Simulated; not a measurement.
# Al2K2O4, a composed functional: a self-consistent calculation at fixed positions

Program: an electronic-structure code (development build), plane waves with its own PAW datasets. The cell matches entry 2105208 of the Crystallography Open Database, at 1.034 times its volume per atom.

## Input

Lengths are in Å, energies in eV and positions fractional. Keys for the starting density, mixing and convergence are left out.

```yaml
crystal:
  lattice:
    - [0.0, 3.960539, 3.960539]
    - [3.960539, 0.0, 3.960539]
    - [3.960539, 3.960539, 0.0]
  atoms:
    - { symbol: Al, position: [0.125, 0.125, 0.125] }
    - { symbol: Al, position: [0.875, 0.875, 0.875] }
    - { symbol: K, position: [0.375, 0.375, 0.375] }
    - { symbol: K, position: [0.625, 0.625, 0.625] }
    - { symbol: O, position: [0.0, 0.0, 0.0] }
    - { symbol: O, position: [0.5, 0.0, 0.0] }
    - { symbol: O, position: [0.0, 0.0, 0.5] }
    - { symbol: O, position: [0.0, 0.5, 0.0] }
kpoints:
  mp_grid: { grid: [4, 4, 4], shift: [0.0, 0.0, 0.0] }
magnetization:
  spin_polarized: false
scf:
  occupations: { method: fermi_dirac, width: 0.0779 }
  lower_state_search: "off"
hamiltonian:
  pseudopotentials: { kind: paw }
  xc:
    exchange: { pbe: { weight: 1.0, kappa: 0.586, mu: 0.1895 } }
    correlation: pbe
basis:
  ecutwfc: 420
```

## Result

- Free energy: -6385.5889 eV per cell, -798.1986 eV per atom (its zero depends on the PAW datasets)
- Energy extrapolated to zero smearing: -6385.5889 eV per cell
- Valence electrons: 48
- k-points at the start of the run: 8
- Spin: not polarised

Electrons near each atom are the smooth valence density's integral over a sphere (radii in Å: Al 1.40, K 1.40, O 0.95). The spheres may overlap, only waves up to 11 Å⁻¹ are summed, and the values aren't ionic charges.

| Atom | Electrons |
|---|---|
| Al 1 | 5.08 |
| Al 2 | 5.08 |
| K 3 | 7.80 |
| K 4 | 7.80 |
| O 5 | 5.83 |
| O 6 | 5.83 |
| O 7 | 5.83 |
| O 8 | 5.83 |

Long-wave Fourier components of the smooth valence density, as its integral over the cell times exp(-iG·r), in electrons:

| h k l | d, Å | Re | Im |
|---|---|---|---|
| 0 0 1 | 4.573 | 3.56 | 0.00 |
| 0 1 0 | 4.573 | 3.56 | 0.00 |
| 1 0 0 | 4.573 | 3.56 | 0.00 |
| 1 1 1 | 4.573 | -3.56 | 0.00 |
| 0 1 -1 | 2.800 | 10.0 | 0.00 |
| 1 0 -1 | 2.800 | 10.0 | 0.00 |
| 1 1 2 | 2.800 | -10.0 | 0.00 |
| 1 2 1 | 2.800 | -10.0 | 0.00 |
| 1 -1 0 | 2.800 | 10.0 | 0.00 |
| 2 1 1 | 2.800 | -10.0 | 0.00 |
| 0 1 2 | 2.388 | 13.0 | 0.00 |
| 0 2 1 | 2.388 | 13.0 | 0.00 |
| 1 0 2 | 2.388 | 13.0 | 0.00 |
| 1 1 -1 | 2.388 | -13.0 | 0.00 |

This state isn't known to be the ground state.
